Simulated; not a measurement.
# Ge4Ta4Ir4, a composed functional: a self-consistent calculation at fixed positions

Program: an electronic-structure code (development build), plane waves with its own PAW datasets. The cell is a slab in vacuum. It was generated, and needn't be a real material.

## Input

Lengths are in Å, energies in eV and positions fractional. Keys for the starting density, mixing and convergence are left out.

```yaml
crystal:
  lattice:
    - [7.29718, 0.0, 0.0]
    - [0.142621, 6.638046, 0.0]
    - [0.0, 0.0, 19.48118471]
  atoms:
    - { symbol: Ge, position: [0.365829, 0.718674, 0.46308842], spin: 0.0 }
    - { symbol: Ge, position: [0.876558, 0.763035, 0.56368157], spin: 0.0 }
    - { symbol: Ge, position: [0.145792, 0.20441, 0.44586299], spin: 0.0 }
    - { symbol: Ge, position: [0.630433, 0.291366, 0.55383276], spin: 0.0 }
    - { symbol: Ta, position: [0.621873, 0.92557, 0.44372031], spin: 0.0 }
    - { symbol: Ta, position: [0.18832, 0.508101, 0.55219403], spin: 0.0 }
    - { symbol: Ta, position: [0.818687, 0.448193, 0.43631843], spin: 0.0 }
    - { symbol: Ta, position: [0.34167, 0.000545, 0.5444791], spin: 0.0 }
    - { symbol: Ir, position: [0.420238, 0.377634, 0.44829406], spin: 1.0 }
    - { symbol: Ir, position: [0.946416, 0.165247, 0.56170922], spin: 1.0 }
    - { symbol: Ir, position: [0.107794, 0.864042, 0.45225226], spin: 1.0 }
    - { symbol: Ir, position: [0.569008, 0.686885, 0.54968954], spin: 1.0 }
kpoints:
  mp_grid: { grid: [3, 3, 1], shift: [0.5, 0.0, 0.0] }
magnetization:
  spin_polarized: true
scf:
  occupations: { method: fermi_dirac }
hamiltonian:
  pseudopotentials: { kind: paw }
  xc: { exchange: { rpbe: 0.6, b88: 0.4 }, correlation: pbe }
efield:
  axis: 3
  dipole_correction: true
basis:
  ecutwfc: 420
```

## Result

- Free energy: -104849.7513 eV per cell, -8737.4793 eV per atom (its zero depends on the PAW datasets)
- Energy extrapolated to zero smearing: -104849.5257 eV per cell
- Valence electrons: 176
- k-points at the start of the run: 5
- Spin: collinear
- Total spin moment of the cell: about 1.0 μB

Electrons near each atom are the smooth valence density's integral over a sphere (radii in Å: Ge 1.40, Ta 1.40, Ir 1.40). The spheres may overlap, only waves up to 11 Å⁻¹ are summed, and the values aren't ionic charges. The spin moments are the program's own, from other spheres that don't overlap.

| Atom | Electrons | Spin moment, μB |
|---|---|---|
| Ge 1 | 14.62 | 0.00 |
| Ge 2 | 12.99 | 0.00 |
| Ge 3 | 13.46 | 0.00 |
| Ge 4 | 13.01 | -0.01 |
| Ta 5 | 11.02 | 0.05 |
| Ta 6 | 10.89 | -0.05 |
| Ta 7 | 10.69 | 0.64 |
| Ta 8 | 11.15 | -0.02 |
| Ir 9 | 16.07 | -0.02 |
| Ir 10 | 15.76 | 0.04 |
| Ir 11 | 16.26 | -0.01 |
| Ir 12 | 16.25 | 0.01 |

Long-wave Fourier components of the smooth valence density, as its integral over the cell times exp(-iG·r), in electrons:

| h k l | d, Å | Re | Im |
|---|---|---|---|
| 0 0 1 | 19.481 | -164 | 1.63 |
| 0 0 2 | 9.741 | 130 | -2.70 |
| 1 0 0 | 7.295 | -6.63 | -8.84 |
| 1 0 1 | 6.832 | -1.90 | 12.0 |
| 1 0 -1 | 6.832 | 16.0 | 6.72 |
| 0 1 0 | 6.638 | -0.78 | 4.46 |
| 0 0 3 | 6.494 | -83.3 | 2.80 |
| 0 1 1 | 6.283 | -0.62 | -4.22 |
| 0 1 -1 | 6.283 | 1.83 | -5.25 |
| 1 0 2 | 5.839 | 8.65 | -15.0 |
| 1 0 -2 | 5.839 | -24.9 | -6.16 |
| 0 1 2 | 5.485 | 1.89 | 4.76 |
| 0 1 -2 | 5.485 | -2.15 | 6.12 |
| 1 1 0 | 4.963 | 15.1 | -13.9 |

This state isn't known to be the ground state.
